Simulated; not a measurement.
# Tl6U2, PBE +U: a self-consistent calculation at fixed positions

Program: an electronic-structure code (development build), plane waves with its own PAW datasets. The cell matches entry 1527859 of the Crystallography Open Database, at 1.039 times its volume per atom.

## Input

Lengths are in Å, energies in eV and positions fractional. Keys for the starting density, mixing and convergence are left out.

```yaml
crystal:
  lattice:
    - [4.74777737, 0.0, 4.74777737]
    - [0.0, 4.74777737, 0.0]
    - [4.74777737, 0.0, -4.74777737]
  atoms:
    - { symbol: Tl, position: [0.25, 0.5, 0.75] }
    - { symbol: Tl, position: [0.75, 0.5, 0.25] }
    - { symbol: Tl, position: [0.0, 0.0, 0.5] }
    - { symbol: Tl, position: [0.5, 0.0, 0.0] }
    - { symbol: Tl, position: [0.25, 0.5, 0.25] }
    - { symbol: Tl, position: [0.75, 0.5, 0.75] }
    - { symbol: U, position: [0.0, 0.0, 0.0], spin: 2.0 }
    - { symbol: U, position: [0.5, 0.0, 0.5], spin: 2.0 }
kpoints:
  mp_grid: { grid: [3, 4, 3], shift: [0.5, 0.0, 0.5] }
magnetization:
  spin_polarized: true
scf:
  occupations: { method: fermi_dirac }
hamiltonian:
  pseudopotentials: { kind: paw }
  xc: pbe
  hubbard:
    projectors: all-electron-ortho-atomic
    sites: [{ species: U, l: f, u_eff: 3.72 }]
basis:
  ecutwfc: 420
```

## Result

- Free energy: -96842.7350 eV per cell, -12105.3419 eV per atom (its zero depends on the PAW datasets)
- Energy extrapolated to zero smearing: -96842.6909 eV per cell
- Valence electrons: 106
- k-points at the start of the run: 19 (the crystal's symmetry wasn't imposed)
- Spin: collinear
- Total spin moment of the cell: about 5.9 μB

Electrons near each atom are the smooth valence density's integral over a sphere (radii in Å: Tl 1.40, U 1.40). The spheres may overlap, only waves up to 11 Å⁻¹ are summed, and the values aren't ionic charges. The spin moments are the program's own, from other spheres that don't overlap.

| Atom | Electrons | Spin moment, μB |
|---|---|---|
| Tl 1 | 11.36 | -0.01 |
| Tl 2 | 11.36 | -0.01 |
| Tl 3 | 11.36 | 0.00 |
| Tl 4 | 11.36 | 0.00 |
| Tl 5 | 11.36 | -0.01 |
| Tl 6 | 11.36 | -0.01 |
| U 7 | 10.89 | 2.80 |
| U 8 | 10.89 | 2.80 |

Long-wave Fourier components of the smooth valence density, as the integral over the cell of the density times exp(-iG·r), in electrons:

| h k l | d, Å | Re | Im |
|---|---|---|---|
| 0 1 0 | 4.748 | -1.04 | 0.00 |
| 1 0 1 | 4.748 | -1.04 | 0.00 |
| 1 0 -1 | 4.748 | -1.04 | 0.00 |
| 0 0 2 | 3.357 | -2.56 | 0.00 |
| 1 1 1 | 3.357 | -2.56 | 0.00 |
| 1 1 -1 | 3.357 | -2.56 | 0.00 |
| 1 -1 1 | 3.357 | -2.56 | 0.00 |
| 1 -1 -1 | 3.357 | -2.56 | 0.00 |
| 2 0 0 | 3.357 | -2.56 | 0.00 |
| 0 1 2 | 2.741 | 46.7 | 0.00 |
| 0 1 -2 | 2.741 | 46.7 | 0.00 |
| 2 1 0 | 2.741 | 46.7 | 0.00 |
| 2 -1 0 | 2.741 | 46.7 | 0.00 |
| 0 2 0 | 2.374 | 37.5 | 0.00 |

This state isn't known to be the ground state. An open f shell has many self-consistent states, and a run often ends in a higher one.
